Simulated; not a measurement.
# Ir4Sm2, a composed functional +U: a self-consistent calculation at fixed positions

Program: an electronic-structure code (development build), plane waves with its own PAW datasets. The cell is a known structure type with other elements put in, then strained and with its atoms displaced. It was generated, and needn't be a real material.

## Input

Lengths are in Å, energies in eV and positions fractional. Keys for the starting density, mixing and convergence are left out.

```yaml
crystal:
  lattice:
    - [0.035351, 3.830334, 3.663485]
    - [3.862572, 0.147964, 3.550872]
    - [4.025698, 3.880847, -0.015162]
  atoms:
    - { symbol: Ir, position: [0.61917, 0.612562, 0.622229] }
    - { symbol: Ir, position: [0.130291, 0.604128, 0.638701] }
    - { symbol: Ir, position: [0.617863, 0.634295, 0.13469] }
    - { symbol: Ir, position: [0.634195, 0.143985, 0.604059] }
    - { symbol: Sm, position: [0.967254, 0.030184, 0.998962] }
    - { symbol: Sm, position: [0.275711, 0.262481, 0.204921] }
kpoints:
  mp_grid: { grid: [4, 4, 4], shift: [0.0, 0.5, 0.5] }
magnetization:
  spin_polarized: false
scf:
  occupations: { method: fermi_dirac }
hamiltonian:
  pseudopotentials: { kind: paw }
  xc:
    exchange: { pbe: { weight: 1.0, kappa: 0.736, mu: 0.1197 } }
    correlation: pbe
  hubbard:
    projectors: all-electron-ortho-atomic
    sites:
      - { species: Ir, l: d, u_eff: 3.26 }
      - { species: Sm, l: f, u_eff: 2.62 }
basis:
  ecutwfc: 420
```

## Result

- Free energy: -63343.3525 eV per cell, -10557.2254 eV per atom (its zero depends on the PAW datasets)
- Energy extrapolated to zero smearing: -63343.1724 eV per cell
- Valence electrons: 100
- k-points at the start of the run: 32
- Spin: not polarised

Electrons near each atom are the smooth valence density's integral over a sphere (radii in Å: Ir 1.40, Sm 1.40). The spheres may overlap, only waves up to 11 Å⁻¹ are summed, and the values aren't ionic charges.

| Atom | Electrons |
|---|---|
| Ir 1 | 16.27 |
| Ir 2 | 16.23 |
| Ir 3 | 16.23 |
| Ir 4 | 16.30 |
| Sm 5 | 13.85 |
| Sm 6 | 13.86 |

Eigenvalues of the Hubbard occupation matrices (for one spin):

- Ir 1 5d: 0.73 0.75 0.82 0.85 0.87
- Ir 2 5d: 0.73 0.75 0.82 0.86 0.87
- Ir 3 5d: 0.73 0.74 0.82 0.85 0.87
- Ir 4 5d: 0.73 0.73 0.82 0.85 0.86
- Sm 5 4f: 0.01 0.01 0.02 0.02 0.81 0.91 0.94
- Sm 6 4f: 0.01 0.01 0.02 0.02 0.82 0.90 0.94

Long-wave Fourier components of the smooth valence density, as its integral over the cell times exp(-iG·r), in electrons:

| h k l | d, Å | Re | Im |
|---|---|---|---|
| 0 0 1 | 4.429 | -4.77 | 6.31 |
| 1 1 1 | 4.410 | -9.76 | -4.54 |
| 1 0 0 | 4.366 | -9.55 | 8.90 |
| 0 1 0 | 4.190 | -10.3 | 2.23 |
| 0 1 1 | 3.921 | 3.10 | -4.23 |
| 1 0 1 | 3.777 | 3.01 | 0.93 |
| 1 1 0 | 3.612 | 2.38 | 2.42 |
| 1 1 2 | 2.794 | 15.6 | 2.80 |
| 1 0 -1 | 2.704 | 14.3 | -4.73 |
| 1 -1 0 | 2.652 | 14.5 | 3.72 |
| 2 1 1 | 2.647 | 14.8 | -1.63 |
| 1 2 1 | 2.611 | 14.8 | -1.80 |
| 0 1 -1 | 2.575 | 13.9 | 0.41 |
| 0 1 2 | 2.390 | 15.5 | 14.1 |

This state isn't known to be the ground state.
